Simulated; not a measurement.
# CsSbAg5S2, a composed functional: a self-consistent calculation at fixed positions

Program: an electronic-structure code (development build), plane waves with its own PAW datasets. The cell is a known structure type with other elements put in, at an estimated volume. It was generated, and needn't be a real material.

## Input

Lengths are in Å, energies in eV and positions fractional. Keys for the starting density, mixing and convergence are left out.

```yaml
crystal:
  lattice:
    - [4.229059, 0.0, 0.0]
    - [0.0, 4.229059, 0.0]
    - [0.0, 0.0, 11.022009]
  atoms:
    - { symbol: Cs, position: [0.5, 0.5, 0.5] }
    - { symbol: Sb, position: [0.5, 0.5, 0.0] }
    - { symbol: Ag, position: [0.0, 0.0, 0.0] }
    - { symbol: Ag, position: [0.0, 0.5, 0.19644] }
    - { symbol: Ag, position: [0.5, 0.0, 0.19644] }
    - { symbol: Ag, position: [0.0, 0.5, 0.80356] }
    - { symbol: Ag, position: [0.5, 0.0, 0.80356] }
    - { symbol: S, position: [0.0, 0.0, 0.31865] }
    - { symbol: S, position: [0.0, 0.0, 0.68135] }
kpoints:
  mp_grid: { grid: [3, 3, 1], shift: [0, 0, 0] }
magnetization:
  spin_polarized: false
scf:
  occupations: { method: fermi_dirac }
hamiltonian:
  pseudopotentials: { kind: paw }
  xc:
    exchange: pbe
    correlation: pbe
    exx: { coeff: 0.277, omega: 0.232 }
basis:
  ecutwfc: 420
```

## Result

The hybrid ran on the mesh above. Its free energy and density were then corrected to a 4×4×2 mesh, by adding the change that a PBE run showed between the two meshes.

- Free energy: -51944.1666 eV per cell, -5771.5741 eV per atom (its zero depends on the PAW datasets)
- Valence electrons: 131
- k-points at the start of the run: 3
- Spin: not polarised

Electrons near each atom are the smooth valence density's integral over a sphere (radii in Å: Cs 1.40, Sb 1.40, Ag 1.40, S 1.32). The spheres may overlap, only waves up to 11 Å⁻¹ are summed, and the values aren't ionic charges.

| Atom | Electrons |
|---|---|
| Cs 1 | 6.70 |
| Sb 2 | 13.08 |
| Ag 3 | 18.02 |
| Ag 4 | 18.14 |
| Ag 5 | 18.14 |
| Ag 6 | 18.14 |
| Ag 7 | 18.14 |
| S 8 | 5.40 |
| S 9 | 5.40 |

Long-wave Fourier components of the smooth valence density, as its integral over the cell times exp(-iG·r), in electrons:

| h k l | d, Å | Re | Im |
|---|---|---|---|
| 0 0 1 | 11.022 | 43.9 | 0.00 |
| 0 0 2 | 5.511 | -22.9 | 0.00 |
| 0 1 0 | 4.229 | 7.26 | 0.00 |
| 1 0 0 | 4.229 | 7.26 | 0.00 |
| 0 1 1 | 3.948 | 5.43 | 0.00 |
| 0 1 -1 | 3.948 | 5.43 | 0.00 |
| 1 0 1 | 3.948 | 5.43 | 0.00 |
| 1 0 -1 | 3.948 | 5.43 | 0.00 |
| 0 0 3 | 3.674 | -21.3 | 0.00 |
| 0 1 2 | 3.355 | -3.75 | 0.00 |
| 0 1 -2 | 3.355 | -3.75 | 0.00 |
| 1 0 2 | 3.355 | -3.75 | 0.00 |
| 1 0 -2 | 3.355 | -3.75 | 0.00 |
| 1 1 0 | 2.990 | -20.9 | 0.00 |

This state isn't known to be the ground state.
